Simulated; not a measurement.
# ScPd, PBE: a self-consistent calculation at fixed positions

Program: an electronic-structure code (development build), plane waves with its own PAW datasets. The cell is a known structure type with other elements put in, at an estimated volume. It was generated, and needn't be a real material.

## Input

Lengths are in Å, energies in eV and positions fractional. Keys for the starting density, mixing and convergence are left out.

```yaml
crystal:
  lattice:
    - [3.300612, 0.0, 0.0]
    - [0.0, 3.300612, 0.0]
    - [0.0, 0.0, 3.300612]
  atoms:
    - { symbol: Sc, position: [0.5, 0.5, 0.5] }
    - { symbol: Pd, position: [0.0, 0.0, 0.0] }
kpoints:
  mp_grid: { grid: [5, 5, 5], shift: [0.0, 0.0, 0.0] }
magnetization:
  spin_polarized: false
scf:
  occupations: { method: fermi_dirac }
  lower_state_search: "off"
hamiltonian:
  pseudopotentials: { kind: paw }
  xc: pbe
basis:
  ecutwfc: 420
```

## Result

- Free energy: -9110.3724 eV per cell, -4555.1862 eV per atom (its zero depends on the PAW datasets)
- Energy extrapolated to zero smearing: -9110.3303 eV per cell
- Valence electrons: 29
- k-points at the start of the run: 10
- Spin: not polarised

Electrons near each atom are the smooth valence density's integral over a sphere (radii in Å: Sc 1.40, Pd 1.40). The spheres may overlap, only waves up to 11 Å⁻¹ are summed, and the values aren't ionic charges.

| Atom | Electrons |
|---|---|
| Sc 1 | 9.59 |
| Pd 2 | 17.35 |

Long-wave Fourier components of the smooth valence density, as its integral over the cell times exp(-iG·r), in electrons:

| h k l | d, Å | Re | Im |
|---|---|---|---|
| 0 0 1 | 3.301 | 5.72 | 0.00 |
| 0 1 0 | 3.301 | 5.72 | 0.00 |
| 1 0 0 | 3.301 | 5.72 | 0.00 |
| 0 1 1 | 2.334 | 14.0 | 0.00 |
| 0 1 -1 | 2.334 | 14.0 | 0.00 |
| 1 0 1 | 2.334 | 14.0 | 0.00 |
| 1 0 -1 | 2.334 | 14.0 | 0.00 |
| 1 1 0 | 2.334 | 14.0 | 0.00 |
| 1 -1 0 | 2.334 | 14.0 | 0.00 |
| 1 1 1 | 1.906 | 2.95 | 0.00 |
| 1 1 -1 | 1.906 | 2.95 | 0.00 |
| 1 -1 1 | 1.906 | 2.95 | 0.00 |
| 1 -1 -1 | 1.906 | 2.95 | 0.00 |
| 0 0 2 | 1.650 | 8.17 | 0.00 |

This state isn't known to be the ground state.
